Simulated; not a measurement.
# Ge6Lu6Ir4, r2SCAN: a self-consistent calculation at fixed positions

Program: an electronic-structure code (development build), plane waves with its own PAW datasets. The cell is strained, with displaced atoms. It was generated, and needn't be a real material.

## Input

Lengths are in Å, energies in eV and positions fractional. Keys for the starting density, mixing and convergence are left out.

```yaml
crystal:
  lattice:
    - [4.228305, 0.002508, 0.007543]
    - [2.111156, -5.075389, -0.008173]
    - [-0.024741, -0.032793, -13.976697]
  atoms:
    - { symbol: Ge, position: [0.867843, 0.256472, 0.754241] }
    - { symbol: Ge, position: [0.13938, 0.683687, 0.255381] }
    - { symbol: Lu, position: [0.40316, 0.165439, 0.897157] }
    - { symbol: Lu, position: [0.551888, 0.843507, 0.390274] }
    - { symbol: Lu, position: [0.54087, 0.869956, 0.112527] }
    - { symbol: Lu, position: [0.421257, 0.18813, 0.604809] }
    - { symbol: Ir, position: [0.705436, 0.590169, 0.901327] }
    - { symbol: Ir, position: [0.247997, 0.425959, 0.411903] }
    - { symbol: Ir, position: [0.279051, 0.39783, 0.112868] }
    - { symbol: Ir, position: [0.71826, 0.561643, 0.610312] }
    - { symbol: Ge, position: [0.12093, 0.746415, 0.973136] }
    - { symbol: Ge, position: [0.896408, 0.221397, 0.47522] }
    - { symbol: Ge, position: [0.864997, 0.266755, 0.04406] }
    - { symbol: Ge, position: [0.123528, 0.806212, 0.52283] }
    - { symbol: Lu, position: [0.19798, 0.722359, 0.754542] }
    - { symbol: Lu, position: [0.891374, 0.27471, 0.263915] }
kpoints:
  mp_grid: { grid: [5, 4, 2], shift: [0.0, 0.0, 0.0] }
magnetization:
  spin_polarized: false
scf:
  occupations: { method: gaussian, width: 0.1752 }
  lower_state_search: "off"
hamiltonian:
  pseudopotentials: { kind: paw }
  xc: r2scan
basis:
  ecutwfc: 500
```

## Result

- Free energy: -162088.0459 eV per cell, -10130.5029 eV per atom (its zero depends on the PAW datasets)
- Energy extrapolated to zero smearing: -162087.9953 eV per cell
- Valence electrons: 302
- k-points at the start of the run: 22
- Spin: not polarised

Electrons near each atom are the smooth valence density's integral over a sphere (radii in Å: Ge 1.40, Lu 1.40, Ir 1.40). The spheres may overlap, only waves up to 11 Å⁻¹ are summed, and the values aren't ionic charges.

| Atom | Electrons |
|---|---|
| Ge 1 | 13.24 |
| Ge 2 | 13.34 |
| Lu 3 | 22.92 |
| Lu 4 | 22.98 |
| Lu 5 | 22.97 |
| Lu 6 | 23.03 |
| Ir 7 | 16.22 |
| Ir 8 | 16.28 |
| Ir 9 | 16.35 |
| Ir 10 | 16.13 |
| Ge 11 | 13.30 |
| Ge 12 | 13.67 |
| Ge 13 | 13.40 |
| Ge 14 | 13.50 |
| Lu 15 | 22.92 |
| Lu 16 | 22.92 |

Long-wave Fourier components of the smooth valence density, as its integral over the cell times exp(-iG·r), in electrons:

| h k l | d, Å | Re | Im |
|---|---|---|---|
| 0 0 1 | 13.976 | -2.83 | -2.55 |
| 0 0 2 | 6.988 | 13.4 | 2.36 |
| 0 1 0 | 5.077 | -10.8 | -8.30 |
| 0 1 1 | 4.779 | -0.21 | 0.43 |
| 0 1 -1 | 4.764 | -1.13 | 4.91 |
| 0 0 3 | 4.659 | -2.54 | -1.69 |
| 0 1 2 | 4.116 | 4.11 | -3.04 |
| 0 1 -2 | 4.098 | 21.1 | -3.19 |
| 1 0 0 | 3.905 | -10.8 | -16.7 |
| 1 1 0 | 3.902 | -9.25 | -11.8 |
| 1 0 -1 | 3.766 | -15.1 | 6.97 |
| 1 1 -1 | 3.760 | 6.26 | -12.4 |
| 1 1 1 | 3.757 | -20.2 | 14.1 |
| 1 0 1 | 3.756 | 5.73 | -8.11 |

This state isn't known to be the ground state.
